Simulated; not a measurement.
# Mn3ZnN, PBE: a self-consistent calculation at fixed positions

Program: an electronic-structure code (development build), plane waves with its own PAW datasets. The cell matches entry 1009051 of the Crystallography Open Database, at 1.001 times its volume per atom.

## Input

Lengths are in Å, energies in eV and positions fractional. Keys for the starting density, mixing and convergence are left out.

```yaml
crystal:
  lattice:
    - [3.90313, 0.0, 0.0]
    - [0.0, 3.90313, 0.0]
    - [0.0, 0.0, 3.90313]
  atoms:
    - { symbol: Mn, position: [0.0, 0.5, 0.5] }
    - { symbol: Mn, position: [0.5, 0.0, 0.5] }
    - { symbol: Mn, position: [0.5, 0.5, 0.0] }
    - { symbol: Zn, position: [0.0, 0.0, 0.0] }
    - { symbol: "N", position: [0.5, 0.5, 0.5] }
kpoints:
  mp_grid: { grid: [5, 5, 5], shift: [0.0, 0.0, 0.0] }
magnetization:
  spin_polarized: false
scf:
  occupations: { method: fermi_dirac, width: 0.0301 }
  lower_state_search: "off"
hamiltonian:
  pseudopotentials: { kind: paw }
  xc: pbe
basis:
  ecutwfc: 420
```

## Result

- Free energy: -15399.5828 eV per cell, -3079.9166 eV per atom (its zero depends on the PAW datasets)
- Energy extrapolated to zero smearing: -15399.5627 eV per cell
- Valence electrons: 62
- k-points at the start of the run: 10
- Spin: not polarised

Electrons near each atom are the smooth valence density's integral over a sphere (radii in Å: Mn 1.40, Zn 1.40, N 1.02). The spheres may overlap, only waves up to 11 Å⁻¹ are summed, and the values aren't ionic charges.

| Atom | Electrons |
|---|---|
| Mn 1 | 14.91 |
| Mn 2 | 14.91 |
| Mn 3 | 14.91 |
| Zn 4 | 11.40 |
| N 5 | 5.16 |

Long-wave Fourier components of the smooth valence density, as its integral over the cell times exp(-iG·r), in electrons:

| h k l | d, Å | Re | Im |
|---|---|---|---|
| 0 0 1 | 3.903 | -6.20 | 0.00 |
| 0 1 0 | 3.903 | -6.20 | 0.00 |
| 1 0 0 | 3.903 | -6.20 | 0.00 |
| 0 1 1 | 2.760 | 1.24 | 0.00 |
| 0 1 -1 | 2.760 | 1.24 | 0.00 |
| 1 0 1 | 2.760 | 1.24 | 0.00 |
| 1 0 -1 | 2.760 | 1.24 | 0.00 |
| 1 1 0 | 2.760 | 1.24 | 0.00 |
| 1 -1 0 | 2.760 | 1.24 | 0.00 |
| 1 1 1 | 2.253 | 29.6 | 0.00 |
| 1 1 -1 | 2.253 | 29.6 | 0.00 |
| 1 -1 1 | 2.253 | 29.6 | 0.00 |
| 1 -1 -1 | 2.253 | 29.6 | 0.00 |
| 0 0 2 | 1.952 | 30.1 | 0.00 |

This state isn't known to be the ground state.
